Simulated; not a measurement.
# Gd3NIn, PBE: a self-consistent calculation at fixed positions

Program: an electronic-structure code (development build), plane waves with its own PAW datasets. The cell is strained, with displaced atoms. It was generated, and needn't be a real material.

## Input

Lengths are in Å, energies in eV and positions fractional. Keys for the starting density, mixing and convergence are left out.

```yaml
crystal:
  lattice:
    - [4.821318, -0.028297, -0.088333]
    - [-0.028297, 4.993408, 0.02929]
    - [-0.088333, 0.02929, 4.821885]
  atoms:
    - { symbol: Gd, position: [0.534055, 0.504823, 0.995939] }
    - { symbol: Gd, position: [0.99849, 0.552174, 0.475209] }
    - { symbol: Gd, position: [0.508364, 0.014612, 0.535736] }
    - { symbol: "N", position: [0.536075, 0.41831, 0.487166] }
    - { symbol: In, position: [0.03735, 0.955059, 0.970098] }
kpoints:
  mp_grid: { grid: [4, 4, 4], shift: [0.5, 0.5, 0.5] }
magnetization:
  spin_polarized: false
scf:
  occupations: { method: fermi_dirac }
  lower_state_search: "off"
hamiltonian:
  pseudopotentials: { kind: paw }
  xc: pbe
basis:
  ecutwfc: 420
```

## Result

- Free energy: -33961.3144 eV per cell, -6792.2629 eV per atom (its zero depends on the PAW datasets)
- Energy extrapolated to zero smearing: -33960.1741 eV per cell
- Valence electrons: 72
- k-points at the start of the run: 32
- Spin: not polarised

Electrons near each atom are the smooth valence density's integral over a sphere (radii in Å: Gd 1.40, N 1.02, In 1.40). The spheres may overlap, only waves up to 11 Å⁻¹ are summed, and the values aren't ionic charges.

| Atom | Electrons |
|---|---|
| Gd 1 | 15.94 |
| Gd 2 | 15.96 |
| Gd 3 | 16.15 |
| N 4 | 4.91 |
| In 5 | 11.58 |

Long-wave Fourier components of the smooth valence density, as its integral over the cell times exp(-iG·r), in electrons:

| h k l | d, Å | Re | Im |
|---|---|---|---|
| 0 1 0 | 4.993 | -7.39 | 4.48 |
| 0 0 1 | 4.819 | -7.86 | 2.91 |
| 1 0 0 | 4.819 | -8.04 | 2.49 |
| 0 1 1 | 3.488 | -0.58 | 7.81 |
| 1 -1 0 | 3.487 | -1.04 | -13.4 |
| 1 0 -1 | 3.471 | -0.02 | 1.83 |
| 1 1 0 | 3.448 | 0.80 | 4.02 |
| 0 1 -1 | 3.447 | -1.01 | -3.88 |
| 1 0 1 | 3.347 | 0.49 | -3.82 |
| 1 -1 -1 | 2.873 | 32.9 | 0.17 |
| 1 1 -1 | 2.829 | 32.3 | -8.11 |
| 1 1 1 | 2.780 | 32.2 | -6.82 |
| 1 -1 1 | 2.780 | 32.1 | 1.07 |
| 0 2 0 | 2.496 | 31.3 | -1.67 |

This state isn't known to be the ground state.
